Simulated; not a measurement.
# NaAu, PBE with spin-orbit coupling: a self-consistent calculation at fixed positions

Program: an electronic-structure code (development build), plane waves with its own PAW datasets. The cell is a known structure type with other elements put in, then strained and with its atoms displaced. It was generated, and needn't be a real material.

## Input

Lengths are in Å, energies in eV and positions fractional. Keys for the starting density, mixing and convergence are left out.

```yaml
crystal:
  lattice:
    - [3.327504, 0.020326, -0.017767]
    - [0.020326, 3.340132, -0.015401]
    - [-0.017767, -0.015401, 3.321293]
  atoms:
    - { symbol: Na, position: [0.024463, 0.994566, 0.03731] }
    - { symbol: Au, position: [0.486148, 0.500028, 0.537156] }
kpoints:
  mp_grid: { grid: [5, 5, 5], shift: [0.5, 0.0, 0.0] }
magnetization:
  noncollinear: true
  spin_orbit: true
scf:
  occupations: { method: fermi_dirac, width: 0.1462 }
hamiltonian:
  pseudopotentials: { kind: paw_fr }
  xc: pbe
basis:
  ecutwfc: 420
```

## Result

- Free energy: -14673.5611 eV per cell, -7336.7806 eV per atom (its zero depends on the PAW datasets)
- Energy extrapolated to zero smearing: -14673.5514 eV per cell
- Valence electrons: 28
- k-points at the start of the run: 63
- Spin: spinor wavefunctions, with every site's spin moment under 0.01 μB

Electrons near each atom are the smooth valence density's integral over a sphere (radii in Å: Na 1.40, Au 1.40). The spheres may overlap, only waves up to 11 Å⁻¹ are summed, and the values aren't ionic charges.

| Atom | Electrons |
|---|---|
| Na 1 | 8.54 |
| Au 2 | 17.80 |

Long-wave Fourier components of the smooth valence density, as its integral over the cell times exp(-iG·r), in electrons:

| h k l | d, Å | Re | Im |
|---|---|---|---|
| 0 1 0 | 3.340 | -5.87 | 0.24 |
| 1 0 0 | 3.327 | -5.86 | -2.18 |
| 0 0 1 | 3.321 | -5.66 | 1.34 |
| 1 1 0 | 2.372 | 14.9 | 0.08 |
| 0 1 -1 | 2.366 | 14.5 | 3.67 |
| 1 0 -1 | 2.363 | 14.5 | 3.33 |
| 0 1 1 | 2.344 | 14.5 | -3.24 |
| 1 -1 0 | 2.343 | 14.7 | -0.32 |
| 1 0 1 | 2.338 | 14.3 | -3.52 |
| 1 1 -1 | 1.943 | -1.17 | -1.51 |
| 1 1 1 | 1.917 | -1.62 | -0.83 |
| 1 -1 -1 | 1.915 | -1.03 | -1.81 |
| 1 -1 1 | 1.913 | -1.74 | -1.16 |
| 0 2 0 | 1.670 | 9.46 | 0.31 |

This state isn't known to be the ground state.
